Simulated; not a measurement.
# Rh4Te8, PBE: a self-consistent calculation at fixed positions

Program: an electronic-structure code (development build), plane waves with its own PAW datasets. The cell is a known structure type with other elements put in, then strained and with its atoms displaced. It was generated, and needn't be a real material.

## Input

Lengths are in Å, energies in eV and positions fractional. Keys for the starting density, mixing and convergence are left out.

```yaml
crystal:
  lattice:
    - [6.082223, 0.039808, -0.007494]
    - [0.039808, 6.248711, 0.003913]
    - [-0.007494, 0.003913, 6.226642]
  atoms:
    - { symbol: Rh, position: [0.015746, 0.999912, 0.989141] }
    - { symbol: Rh, position: [0.487169, 0.986353, 0.497156] }
    - { symbol: Rh, position: [0.52351, 0.503162, 0.990264] }
    - { symbol: Rh, position: [0.001178, 0.487839, 0.495865] }
    - { symbol: Te, position: [0.382431, 0.386096, 0.388355] }
    - { symbol: Te, position: [0.132341, 0.604469, 0.896742] }
    - { symbol: Te, position: [0.878935, 0.113446, 0.618418] }
    - { symbol: Te, position: [0.624859, 0.877042, 0.130916] }
    - { symbol: Te, position: [0.603776, 0.604599, 0.619828] }
    - { symbol: Te, position: [0.883488, 0.384685, 0.103025] }
    - { symbol: Te, position: [0.12465, 0.885937, 0.392939] }
    - { symbol: Te, position: [0.373848, 0.131243, 0.877451] }
kpoints:
  mp_grid: { grid: [3, 3, 3], shift: [0.5, 0.5, 0.0] }
magnetization:
  spin_polarized: false
scf:
  occupations: { method: fermi_dirac }
  lower_state_search: "off"
hamiltonian:
  pseudopotentials: { kind: paw }
  xc: pbe
basis:
  ecutwfc: 420
```

## Result

- Free energy: -81449.8369 eV per cell, -6787.4864 eV per atom (its zero depends on the PAW datasets)
- Energy extrapolated to zero smearing: -81449.7143 eV per cell
- Valence electrons: 196
- k-points at the start of the run: 14
- Spin: not polarised

Electrons near each atom are the smooth valence density's integral over a sphere (radii in Å: Rh 1.40, Te 1.40). The spheres may overlap, only waves up to 11 Å⁻¹ are summed, and the values aren't ionic charges.

| Atom | Electrons |
|---|---|
| Rh 1 | 16.67 |
| Rh 2 | 16.77 |
| Rh 3 | 16.87 |
| Rh 4 | 16.60 |
| Te 5 | 14.47 |
| Te 6 | 14.45 |
| Te 7 | 14.43 |
| Te 8 | 14.33 |
| Te 9 | 14.53 |
| Te 10 | 14.52 |
| Te 11 | 14.47 |
| Te 12 | 14.38 |

Long-wave Fourier components of the smooth valence density, as its integral over the cell times exp(-iG·r), in electrons:

| h k l | d, Å | Re | Im |
|---|---|---|---|
| 0 1 0 | 6.248 | -2.49 | -1.36 |
| 0 0 1 | 6.227 | -0.32 | 2.09 |
| 1 0 0 | 6.082 | -1.12 | -2.78 |
| 0 1 1 | 4.413 | 0.24 | -1.62 |
| 0 1 -1 | 4.408 | -6.14 | 0.19 |
| 1 1 0 | 4.387 | 2.05 | -6.13 |
| 1 0 -1 | 4.356 | 1.21 | 2.57 |
| 1 0 1 | 4.346 | 3.69 | 1.87 |
| 1 -1 0 | 4.330 | 2.45 | 0.44 |
| 1 1 -1 | 3.587 | 12.3 | -4.82 |
| 1 1 1 | 3.585 | 12.9 | 3.98 |
| 1 -1 -1 | 3.559 | 14.0 | -5.82 |
| 1 -1 1 | 3.551 | 15.1 | 0.74 |
| 0 2 0 | 3.124 | 53.8 | 3.69 |

This state isn't known to be the ground state.
